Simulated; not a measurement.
# Rb2F5V2, a composed functional: a self-consistent calculation at fixed positions

Program: an electronic-structure code (development build), plane waves with its own PAW datasets. The cell is a crystal's, with a point defect. It was generated, and needn't be a real material.

## Input

Lengths are in Å, energies in eV and positions fractional. Keys for the starting density, mixing and convergence are left out.

```yaml
crystal:
  lattice:
    - [4.184709, 0.031699, -4.045405]
    - [0.000559, 4.220171, -0.03114]
    - [4.188869, -0.030581, 4.049565]
  atoms:
    - { symbol: Rb, position: [0.019007, 0.922412, 0.967109] }
    - { symbol: Rb, position: [0.489646, 0.033524, 0.465963] }
    - { symbol: F, position: [0.246046, 0.59114, 0.256154] }
    - { symbol: F, position: [0.746197, 0.446973, 0.722624] }
    - { symbol: F, position: [0.276756, 0.474837, 0.749421] }
    - { symbol: F, position: [0.789756, 0.445915, 0.21991] }
    - { symbol: F, position: [0.508136, 0.007165, 0.005821] }
    - { symbol: V, position: [0.941403, 0.504176, 0.521361] }
    - { symbol: V, position: [0.520204, 0.499665, 0.030567] }
kpoints:
  mp_grid: { grid: [3, 4, 3], shift: [0.0, 0.0, 0.0] }
magnetization:
  spin_polarized: false
scf:
  occupations: { method: tetrahedron }
  lower_state_search: "off"
hamiltonian:
  pseudopotentials: { kind: paw }
  xc: { exchange: r2scan, correlation: pbesol }
basis:
  ecutwfc: 500
```

## Result

- Free energy: -16470.5216 eV per cell, -1830.0580 eV per atom (its zero depends on the PAW datasets)
- Valence electrons: 79
- k-points at the start of the run: 19
- Spin: not polarised

Electrons near each atom are the smooth valence density's integral over a sphere (radii in Å: Rb 1.40, F 0.96, V 1.40). The spheres may overlap, only waves up to 11 Å⁻¹ are summed, and the values aren't ionic charges.

| Atom | Electrons |
|---|---|
| Rb 1 | 7.53 |
| Rb 2 | 7.54 |
| F 3 | 6.76 |
| F 4 | 6.91 |
| F 5 | 6.74 |
| F 6 | 6.80 |
| F 7 | 6.77 |
| V 8 | 13.05 |
| V 9 | 12.24 |

Long-wave Fourier components of the smooth valence density, as its integral over the cell times exp(-iG·r), in electrons:

| h k l | d, Å | Re | Im |
|---|---|---|---|
| 0 0 1 | 5.823 | 6.21 | -0.90 |
| 1 0 0 | 5.817 | -6.72 | 4.25 |
| 0 1 0 | 4.220 | -25.9 | -0.18 |
| 1 0 1 | 4.187 | -14.1 | 0.96 |
| 1 0 -1 | 4.047 | -13.4 | -4.91 |
| 0 1 -1 | 3.434 | 2.10 | 3.23 |
| 1 1 0 | 3.434 | 0.15 | -1.41 |
| 0 1 1 | 3.400 | 8.77 | 1.86 |
| 1 -1 0 | 3.398 | -12.1 | -8.54 |
| 1 1 1 | 2.973 | 16.5 | 0.58 |
| 1 -1 1 | 2.972 | 17.5 | 6.13 |
| 1 1 -1 | 2.943 | 18.7 | 4.96 |
| 0 0 2 | 2.911 | 7.48 | -5.97 |
| 2 0 0 | 2.908 | 6.60 | 6.43 |

This state isn't known to be the ground state.
